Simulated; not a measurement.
# Ba2YHg3O7, r2SCAN: a self-consistent calculation at fixed positions

Program: an electronic-structure code (development build), plane waves with its own PAW datasets. The cell is a known structure type with other elements put in, at an estimated volume. It was generated, and needn't be a real material.

## Input

Lengths are in Å, energies in eV and positions fractional. Keys for the starting density, mixing and convergence are left out.

```yaml
crystal:
  lattice:
    - [4.039691, 0.0, 0.0]
    - [0.0, 4.109553, 0.0]
    - [0.0, 0.0, 12.336491]
  atoms:
    - { symbol: Ba, position: [0.5, 0.5, 0.1841] }
    - { symbol: Ba, position: [0.5, 0.5, 0.8159] }
    - { symbol: "Y", position: [0.5, 0.5, 0.5] }
    - { symbol: Hg, position: [0.0, 0.0, 0.0] }
    - { symbol: Hg, position: [0.0, 0.0, 0.3547] }
    - { symbol: Hg, position: [0.0, 0.0, 0.6453] }
    - { symbol: O, position: [0.0, 0.0, 0.1587] }
    - { symbol: O, position: [0.0, 0.0, 0.8413] }
    - { symbol: O, position: [0.5, 0.0, 0.3768] }
    - { symbol: O, position: [0.5, 0.0, 0.6232] }
    - { symbol: O, position: [0.0, 0.5, 0.3776] }
    - { symbol: O, position: [0.0, 0.5, 0.6224] }
    - { symbol: O, position: [0.0, 0.5, 0.0] }
kpoints:
  mp_grid: { grid: [5, 5, 2], shift: [0.0, 0.5, 0.5] }
magnetization:
  spin_polarized: false
scf:
  occupations: { method: fermi_dirac }
  lower_state_search: "off"
hamiltonian:
  pseudopotentials: { kind: paw }
  xc: r2scan
basis:
  ecutwfc: 500
```

## Result

- Free energy: -61253.6746 eV per cell, -4711.8211 eV per atom (its zero depends on the PAW datasets)
- Energy extrapolated to zero smearing: -61253.6292 eV per cell
- Valence electrons: 133
- k-points at the start of the run: 9
- Spin: not polarised

Electrons near each atom are the smooth valence density's integral over a sphere (radii in Å: Ba 1.40, Y 1.40, Hg 1.40, O 0.95). The spheres may overlap, only waves up to 11 Å⁻¹ are summed, and the values aren't ionic charges.

| Atom | Electrons |
|---|---|
| Ba 1 | 7.33 |
| Ba 2 | 7.33 |
| Y 3 | 8.65 |
| Hg 4 | 19.21 |
| Hg 5 | 19.09 |
| Hg 6 | 19.09 |
| O 7 | 5.69 |
| O 8 | 5.69 |
| O 9 | 5.74 |
| O 10 | 5.74 |
| O 11 | 5.73 |
| O 12 | 5.73 |
| O 13 | 5.68 |

Long-wave Fourier components of the smooth valence density, as its integral over the cell times exp(-iG·r), in electrons:

| h k l | d, Å | Re | Im |
|---|---|---|---|
| 0 0 1 | 12.336 | -11.9 | 0.00 |
| 0 0 2 | 6.168 | 9.04 | 0.00 |
| 0 0 3 | 4.112 | 35.2 | 0.00 |
| 0 1 0 | 4.110 | 33.3 | 0.00 |
| 1 0 0 | 4.040 | 44.0 | 0.00 |
| 0 1 1 | 3.899 | -0.34 | 0.00 |
| 0 1 -1 | 3.899 | -0.34 | 0.00 |
| 1 0 1 | 3.839 | 10.0 | 0.00 |
| 1 0 -1 | 3.839 | 10.0 | 0.00 |
| 0 1 2 | 3.420 | -2.54 | 0.00 |
| 0 1 -2 | 3.420 | -2.54 | 0.00 |
| 1 0 2 | 3.379 | 7.44 | 0.00 |
| 1 0 -2 | 3.379 | 7.44 | 0.00 |
| 0 0 4 | 3.084 | -24.8 | 0.00 |

This state isn't known to be the ground state.
